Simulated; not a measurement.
# SrBa2Re2S5, a composed functional: a self-consistent calculation at fixed positions

Program: an electronic-structure code (development build), plane waves with its own PAW datasets. The cell is a known structure type with other elements put in, at an estimated volume. It was generated, and needn't be a real material.

## Input

Lengths are in Å, energies in eV and positions fractional. Keys for the starting density, mixing and convergence are left out.

```yaml
crystal:
  lattice:
    - [0.0, 4.143558, 0.0]
    - [6.826366, -2.071779, 0.0]
    - [-2.714046, 2.071779, -8.472373]
  atoms:
    - { symbol: Sr, position: [0.0, 0.0, 0.0] }
    - { symbol: Ba, position: [0.17549, 0.65858, 0.3076] }
    - { symbol: Ba, position: [0.82451, 0.34142, 0.6924] }
    - { symbol: Re, position: [0.55513, 0.81054, 0.70028] }
    - { symbol: Re, position: [0.44487, 0.18946, 0.29972] }
    - { symbol: S, position: [0.14893, 0.9839, 0.68604] }
    - { symbol: S, position: [0.85107, 0.0161, 0.31396] }
    - { symbol: S, position: [0.38445, 0.70392, 0.93502] }
    - { symbol: S, position: [0.61555, 0.29608, 0.06498] }
    - { symbol: S, position: [0.5, 0.5, 0.5] }
kpoints:
  mp_grid: { grid: [3, 2, 1], shift: [0, 0, 0] }
magnetization:
  spin_polarized: false
scf:
  occupations: { method: fermi_dirac, width: 0.0965 }
hamiltonian:
  pseudopotentials: { kind: paw }
  xc:
    exchange: pbe
    correlation: pbe
    exx: { coeff: 0.126, omega: 0.284 }
basis:
  ecutwfc: 420
```

## Result

The hybrid ran on the mesh above. Its free energy and density were then corrected to a 5×3×2 mesh, by adding the change that a PBE run showed between the two meshes.

- Free energy: -41707.4076 eV per cell, -4170.7408 eV per atom (its zero depends on the PAW datasets)
- Valence electrons: 90
- k-points at the start of the run: 4
- Spin: not polarised

Electrons near each atom are the smooth valence density's integral over a sphere (radii in Å: Sr 1.40, Ba 1.40, Re 1.40, S 1.32). The spheres may overlap, only waves up to 11 Å⁻¹ are summed, and the values aren't ionic charges.

| Atom | Electrons |
|---|---|
| Sr 1 | 8.26 |
| Ba 2 | 7.37 |
| Ba 3 | 7.37 |
| Re 4 | 13.66 |
| Re 5 | 13.66 |
| S 6 | 5.49 |
| S 7 | 5.49 |
| S 8 | 5.39 |
| S 9 | 5.39 |
| S 10 | 5.65 |

Long-wave Fourier components of the smooth valence density, as its integral over the cell times exp(-iG·r), in electrons:

| h k l | d, Å | Re | Im |
|---|---|---|---|
| 0 0 1 | 8.472 | -5.23 | 0.00 |
| 0 1 0 | 6.501 | 11.7 | 0.00 |
| 0 1 -1 | 6.141 | 22.1 | 0.00 |
| 0 1 1 | 4.533 | -9.55 | 0.00 |
| 0 0 2 | 4.236 | -15.3 | 0.00 |
| 0 1 -2 | 4.180 | -7.18 | 0.00 |
| 1 0 0 | 3.926 | -13.7 | 0.00 |
| 1 -1 1 | 3.926 | -13.7 | 0.00 |
| 1 0 1 | 3.769 | -0.24 | 0.00 |
| 1 -1 0 | 3.769 | -0.24 | 0.00 |
| 0 2 -1 | 3.402 | 19.1 | 0.00 |
| 1 0 -1 | 3.386 | 13.2 | 0.00 |
| 1 -1 2 | 3.386 | 13.2 | 0.00 |
| 0 2 0 | 3.251 | -7.04 | 0.00 |

This state isn't known to be the ground state.
